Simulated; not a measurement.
# S2NaCr, a composed functional: a self-consistent calculation at fixed positions

Program: an electronic-structure code (development build), plane waves with its own PAW datasets. The cell is a crystal's, with a point defect. It was generated, and needn't be a real material.

## Input

Lengths are in Å, energies in eV and positions fractional. Keys for the starting density, mixing and convergence are left out.

```yaml
crystal:
  lattice:
    - [3.556019, 0.032731, 0.032647]
    - [-1.749664, 3.107968, 0.009978]
    - [-1.708546, 1.08091, 6.310507]
  atoms:
    - { symbol: S, position: [0.458099, 0.471241, 0.506133], spin: 0.0 }
    - { symbol: Na, position: [0.217384, 0.696036, 0.774672], spin: 0.0 }
    - { symbol: S, position: [0.796377, 0.316828, 0.225764], spin: 0.0 }
    - { symbol: Cr, position: [0.025406, 0.02258, 0.984545], spin: 3.0 }
kpoints:
  mp_grid: { grid: [6, 6, 3], shift: [0, 0, 0] }
magnetization:
  spin_polarized: true
scf:
  occupations: { method: gaussian, width: 0.0348 }
hamiltonian:
  pseudopotentials: { kind: paw }
  xc:
    exchange: hjs_pbesol
    correlation: pbesol
    exx: { coeff: 0.192, omega: 0.184 }
basis:
  ecutwfc: 420
```

## Result

- Free energy: -6608.9531 eV per cell, -1652.2383 eV per atom (its zero depends on the PAW datasets)
- Energy extrapolated to zero smearing: -6608.9528 eV per cell
- Valence electrons: 35
- k-points at the start of the run: 56
- Spin: collinear
- Total spin moment of the cell: about 3.4 μB

Electrons near each atom are the smooth valence density's integral over a sphere (radii in Å: S 1.32, Na 1.40, Cr 1.40). The spheres may overlap, only waves up to 11 Å⁻¹ are summed, and the values aren't ionic charges. The spin moments are the program's own, from other spheres that don't overlap.

| Atom | Electrons | Spin moment, μB |
|---|---|---|
| S 1 | 5.11 | -0.40 |
| Na 2 | 8.71 | 0.04 |
| S 3 | 5.16 | -0.38 |
| Cr 4 | 13.10 | 3.54 |

Long-wave Fourier components of the smooth valence density, as the integral over the cell of the density times exp(-iG·r), in electrons:

| h k l | d, Å | Re | Im |
|---|---|---|---|
| 0 0 1 | 6.317 | 9.44 | 4.56 |
| 0 0 2 | 3.158 | 3.33 | 2.60 |
| 1 0 0 | 3.085 | 8.93 | -6.20 |
| 0 1 0 | 3.074 | 3.54 | 2.07 |
| 1 -1 -1 | 3.023 | 6.59 | 2.63 |
| 0 1 1 | 2.982 | 2.93 | -0.69 |
| 1 0 -1 | 2.937 | 3.01 | -2.76 |
| 1 -1 0 | 2.924 | 2.80 | 0.51 |
| 1 0 1 | 2.632 | 18.8 | -0.03 |
| 0 1 -1 | 2.588 | 17.0 | 0.32 |
| 1 -1 -2 | 2.565 | 17.9 | -0.74 |
| 0 1 2 | 2.431 | 6.81 | -4.13 |
| 1 -1 1 | 2.393 | 4.30 | -3.69 |
| 1 0 -2 | 2.377 | 2.35 | 0.74 |

This state isn't known to be the ground state. A hybrid can settle in a wrong state on a partly filled d or f shell, so these values are doubtful.
